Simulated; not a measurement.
# FeKCl3, r2SCAN: a self-consistent calculation at fixed positions

Program: an electronic-structure code (development build), plane waves with its own PAW datasets. The cell is a known structure type with other elements put in, at an estimated volume. It was generated, and needn't be a real material.

## Input

Lengths are in Å, energies in eV and positions fractional. Keys for the starting density, mixing and convergence are left out.

```yaml
crystal:
  lattice:
    - [4.790706, 0.0, 0.0]
    - [0.0, 4.790706, 0.0]
    - [0.0, 0.0, 4.790706]
  atoms:
    - { symbol: Fe, position: [0.0, 0.0, 0.0] }
    - { symbol: K, position: [0.5, 0.5, 0.5] }
    - { symbol: Cl, position: [0.5, 0.0, 0.0] }
    - { symbol: Cl, position: [0.0, 0.5, 0.0] }
    - { symbol: Cl, position: [0.0, 0.0, 0.5] }
kpoints:
  mp_grid: { grid: [4, 4, 4], shift: [0.0, 0.0, 0.0] }
magnetization:
  spin_polarized: false
scf:
  occupations: { method: fermi_dirac }
  lower_state_search: "off"
hamiltonian:
  pseudopotentials: { kind: paw }
  xc: r2scan
basis:
  ecutwfc: 500
```

## Result

- Free energy: -9284.7906 eV per cell, -1856.9581 eV per atom (its zero depends on the PAW datasets)
- Energy extrapolated to zero smearing: -9284.7766 eV per cell
- Valence electrons: 46
- k-points at the start of the run: 10
- Spin: not polarised

Electrons near each atom are the smooth valence density's integral over a sphere (radii in Å: Fe 1.40, K 1.40, Cl 1.28). The spheres may overlap, only waves up to 11 Å⁻¹ are summed, and the values aren't ionic charges.

| Atom | Electrons |
|---|---|
| Fe 1 | 15.41 |
| K 2 | 7.81 |
| Cl 3 | 6.29 |
| Cl 4 | 6.29 |
| Cl 5 | 6.29 |

Long-wave Fourier components of the smooth valence density, as the integral over the cell of the density times exp(-iG·r), in electrons:

| h k l | d, Å | Re | Im |
|---|---|---|---|
| 0 0 1 | 4.791 | 12.2 | 0.00 |
| 0 1 0 | 4.791 | 12.2 | 0.00 |
| 1 0 0 | 4.791 | 12.2 | 0.00 |
| 0 1 1 | 3.388 | 13.5 | 0.00 |
| 0 1 -1 | 3.388 | 13.5 | 0.00 |
| 1 0 1 | 3.388 | 13.5 | 0.00 |
| 1 0 -1 | 3.388 | 13.5 | 0.00 |
| 1 1 0 | 3.388 | 13.5 | 0.00 |
| 1 -1 0 | 3.388 | 13.5 | 0.00 |
| 1 1 1 | 2.766 | -3.10 | 0.00 |
| 1 1 -1 | 2.766 | -3.10 | 0.00 |
| 1 -1 1 | 2.766 | -3.10 | 0.00 |
| 1 -1 -1 | 2.766 | -3.10 | 0.00 |
| 0 0 2 | 2.395 | 20.7 | 0.00 |

This state isn't known to be the ground state. Spin polarisation was switched off, and a magnetic state may lie much lower.
